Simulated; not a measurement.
# AsTe, r2SCAN: a self-consistent calculation at fixed positions

Program: an electronic-structure code (development build), plane waves with its own PAW datasets. The cell is a known structure type with other elements put in, then strained and with its atoms displaced. It was generated, and needn't be a real material.

## Input

Lengths are in Å, energies in eV and positions fractional. Keys for the starting density, mixing and convergence are left out.

```yaml
crystal:
  lattice:
    - [2.083428, 3.578684, -0.010535]
    - [-2.066475, 3.568897, -0.026542]
    - [0.008713, -2.401736, 3.624603]
  atoms:
    - { symbol: As, position: [0.067159, 0.005123, 0.069086] }
    - { symbol: Te, position: [0.480517, 0.488718, 0.485862] }
kpoints:
  mp_grid: { grid: [5, 5, 5], shift: [0.0, 0.0, 0.0] }
magnetization:
  spin_polarized: false
scf:
  occupations: { method: fermi_dirac, width: 0.0553 }
  lower_state_search: "off"
hamiltonian:
  pseudopotentials: { kind: paw }
  xc: r2scan
basis:
  ecutwfc: 500
```

## Result

- Free energy: -11858.8464 eV per cell, -5929.4232 eV per atom (its zero depends on the PAW datasets)
- Energy extrapolated to zero smearing: -11858.8372 eV per cell
- Valence electrons: 31
- k-points at the start of the run: 63
- Spin: not polarised

Electrons near each atom are the smooth valence density's integral over a sphere (radii in Å: As 1.40, Te 1.40). The spheres may overlap, only waves up to 11 Å⁻¹ are summed, and the values aren't ionic charges.

| Atom | Electrons |
|---|---|
| As 1 | 13.86 |
| Te 2 | 14.01 |

Long-wave Fourier components of the smooth valence density, as its integral over the cell times exp(-iG·r), in electrons:

| h k l | d, Å | Re | Im |
|---|---|---|---|
| 0 0 1 | 3.612 | -0.61 | -5.60 |
| 1 0 0 | 3.415 | -0.41 | -5.65 |
| 1 1 -1 | 3.405 | 0.52 | -1.29 |
| 0 1 0 | 3.388 | 0.50 | -1.08 |
| 0 1 -1 | 3.004 | 18.6 | 3.75 |
| 1 0 -1 | 2.994 | 19.3 | 0.43 |
| 1 1 0 | 2.969 | 18.1 | -2.59 |
| 1 1 -2 | 2.170 | 13.7 | 3.20 |
| 1 0 1 | 2.165 | 11.5 | -4.43 |
| 0 1 1 | 2.148 | 13.3 | -2.40 |
| 1 -1 0 | 2.075 | 13.1 | -2.48 |
| 2 1 -1 | 2.070 | 12.8 | -1.75 |
| 1 2 -1 | 2.062 | 13.5 | 0.70 |
| 0 1 -2 | 1.864 | -0.97 | 5.50 |

This state isn't known to be the ground state.
